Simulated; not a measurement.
# Ni4F8, r2SCAN +U: a self-consistent calculation at fixed positions

Program: an electronic-structure code (development build), plane waves with its own PAW datasets. The cell matches entry 9007538 of the Crystallography Open Database, at 1.037 times its volume per atom.

## Input

Lengths are in Å, energies in eV and positions fractional. Keys for the starting density, mixing and convergence are left out.

```yaml
crystal:
  lattice:
    - [4.70674974, 0.0, 0.0]
    - [0.0, 4.70674974, 0.0]
    - [0.0, 0.0, 6.24313942]
  atoms:
    - { symbol: Ni, position: [0.0, 0.0, 0.0] }
    - { symbol: Ni, position: [0.0, 0.0, 0.5] }
    - { symbol: Ni, position: [0.5, 0.5, 0.25] }
    - { symbol: Ni, position: [0.5, 0.5, 0.75] }
    - { symbol: F, position: [0.3012, 0.3012, 0.0] }
    - { symbol: F, position: [0.3012, 0.3012, 0.5] }
    - { symbol: F, position: [0.1988, 0.8012, 0.25] }
    - { symbol: F, position: [0.1988, 0.8012, 0.75] }
    - { symbol: F, position: [0.6988, 0.6988, 0.0] }
    - { symbol: F, position: [0.6988, 0.6988, 0.5] }
    - { symbol: F, position: [0.8012, 0.1988, 0.25] }
    - { symbol: F, position: [0.8012, 0.1988, 0.75] }
kpoints:
  mp_grid: { grid: [4, 4, 3], shift: [0.0, 0.0, 0.0] }
magnetization:
  spin_polarized: true
scf:
  occupations: { method: methfessel_paxton, width: 0.0561 }
hamiltonian:
  pseudopotentials: { kind: paw }
  xc: r2scan
  hubbard:
    projectors: all-electron-ortho-atomic
    sites: [{ species: Ni, l: d, u_eff: 2.36 }]
total_charge: -2
basis:
  ecutwfc: 500
```

## Result

- Free energy: -29842.9091 eV per cell, -2486.9091 eV per atom (its zero depends on the PAW datasets)
- Energy extrapolated to zero smearing: -29842.9094 eV per cell
- Valence electrons: 130
- k-points at the start of the run: 12
- Spin: collinear
- Total spin moment of the cell: about 6.0 μB

Electrons near each atom are the smooth valence density's integral over a sphere (radii in Å: Ni 1.38, F 0.96). The spheres may overlap, only waves up to 11 Å⁻¹ are summed, and the values aren't ionic charges. The spin moments are the program's own, from other spheres that don't overlap.

| Atom | Electrons | Spin moment, μB |
|---|---|---|
| Ni 1 | 17.76 | 1.33 |
| Ni 2 | 17.76 | 1.33 |
| Ni 3 | 17.76 | 1.33 |
| Ni 4 | 17.76 | 1.33 |
| F 5 | 6.80 | 0.06 |
| F 6 | 6.80 | 0.06 |
| F 7 | 6.80 | 0.06 |
| F 8 | 6.80 | 0.06 |
| F 9 | 6.80 | 0.06 |
| F 10 | 6.80 | 0.06 |
| F 11 | 6.80 | 0.06 |
| F 12 | 6.80 | 0.06 |

Long-wave Fourier components of the smooth valence density, as its integral over the cell times exp(-iG·r), in electrons:

| h k l | d, Å | Re | Im |
|---|---|---|---|
| 1 1 0 | 3.328 | 61.2 | 0.00 |
| 1 -1 0 | 3.328 | 61.2 | 0.00 |
| 0 1 2 | 2.601 | 37.8 | 0.00 |
| 0 1 -2 | 2.601 | 37.8 | 0.00 |
| 1 0 2 | 2.601 | 37.8 | 0.00 |
| 1 0 -2 | 2.601 | 37.8 | 0.00 |
| 0 2 0 | 2.353 | 17.9 | 0.00 |
| 2 0 0 | 2.353 | 17.9 | 0.00 |
| 1 1 2 | 2.277 | -32.7 | 0.00 |
| 1 1 -2 | 2.277 | -32.7 | 0.00 |
| 1 -1 2 | 2.277 | 32.7 | 0.00 |
| 1 -1 -2 | 2.277 | 32.7 | 0.00 |
| 1 2 0 | 2.105 | 19.5 | 0.00 |
| 1 -2 0 | 2.105 | -19.5 | 0.00 |

A later search on this cell and these settings reached a state 4.2 meV per atom lower, so the state above isn't the ground state.
